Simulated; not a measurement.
# Cu2Ga2Se4, PBE with spin-orbit coupling: a self-consistent calculation at fixed positions

Program: an electronic-structure code (development build), plane waves with its own PAW datasets. The cell is a crystal's, with a point defect. It was generated, and needn't be a real material.

## Input

Lengths are in Å, energies in eV and positions fractional. Keys for the starting density, mixing and convergence are left out.

```yaml
crystal:
  lattice:
    - [0.006727, 5.5772, -0.007259]
    - [5.447908, 0.006727, -0.001495]
    - [2.728784, 2.799085, -5.4708]
  atoms:
    - { symbol: Cu, position: [0.945464, 0.945532, 0.043533] }
    - { symbol: Ga, position: [0.661891, 0.247306, 0.538038] }
    - { symbol: Ga, position: [0.496016, 0.516739, 0.004821] }
    - { symbol: Cu, position: [0.283699, 0.720928, 0.500137] }
    - { symbol: Se, position: [0.367117, 0.408742, 0.732446] }
    - { symbol: Se, position: [0.598776, 0.095789, 0.284993] }
    - { symbol: Se, position: [0.856029, 0.929409, 0.749325] }
    - { symbol: Se, position: [0.227581, 0.68529, 0.210489] }
kpoints:
  mp_grid: { grid: [4, 4, 4], shift: [0.0, 0.5, 0.0] }
magnetization:
  noncollinear: true
  spin_orbit: true
scf:
  occupations: { method: cold, width: 0.1185 }
hamiltonian:
  pseudopotentials: { kind: paw_fr }
  xc: pbe
basis:
  ecutwfc: 420
```

## Result

- Free energy: -42693.9605 eV per cell, -5336.7451 eV per atom (its zero depends on the PAW datasets)
- Energy extrapolated to zero smearing: -42693.9605 eV per cell
- Valence electrons: 128
- k-points at the start of the run: 32
- Spin: spinor wavefunctions, with every site's spin moment under 0.01 μB

Electrons near each atom are the smooth valence density's integral over a sphere (radii in Å: Cu 1.40, Ga 1.40, Se 1.40). The spheres may overlap, only waves up to 11 Å⁻¹ are summed, and the values aren't ionic charges.

| Atom | Electrons |
|---|---|
| Cu 1 | 18.64 |
| Ga 2 | 12.54 |
| Ga 3 | 12.47 |
| Cu 4 | 19.43 |
| Se 5 | 15.77 |
| Se 6 | 15.36 |
| Se 7 | 15.24 |
| Se 8 | 15.52 |

Long-wave Fourier components of the smooth valence density, as its integral over the cell times exp(-iG·r), in electrons:

| h k l | d, Å | Re | Im |
|---|---|---|---|
| 0 0 1 | 5.466 | -1.53 | -1.69 |
| 1 0 1 | 4.973 | 10.7 | 11.7 |
| 1 0 0 | 4.963 | -14.2 | -6.82 |
| 0 1 1 | 4.877 | 15.1 | -2.54 |
| 0 1 0 | 4.875 | 8.89 | 15.9 |
| 1 1 1 | 3.902 | -4.18 | -1.36 |
| 1 -1 0 | 3.892 | 1.32 | 14.7 |
| 1 1 2 | 3.179 | 39.7 | -42.3 |
| 1 -1 1 | 3.173 | 40.0 | 36.8 |
| 1 1 0 | 3.172 | 53.7 | 51.9 |
| 1 -1 -1 | 3.169 | 47.2 | -35.9 |
| 1 0 2 | 3.054 | -1.03 | -7.82 |
| 1 0 -1 | 3.047 | 20.5 | 6.10 |
| 0 1 2 | 3.030 | -0.27 | 10.6 |

This state isn't known to be the ground state.
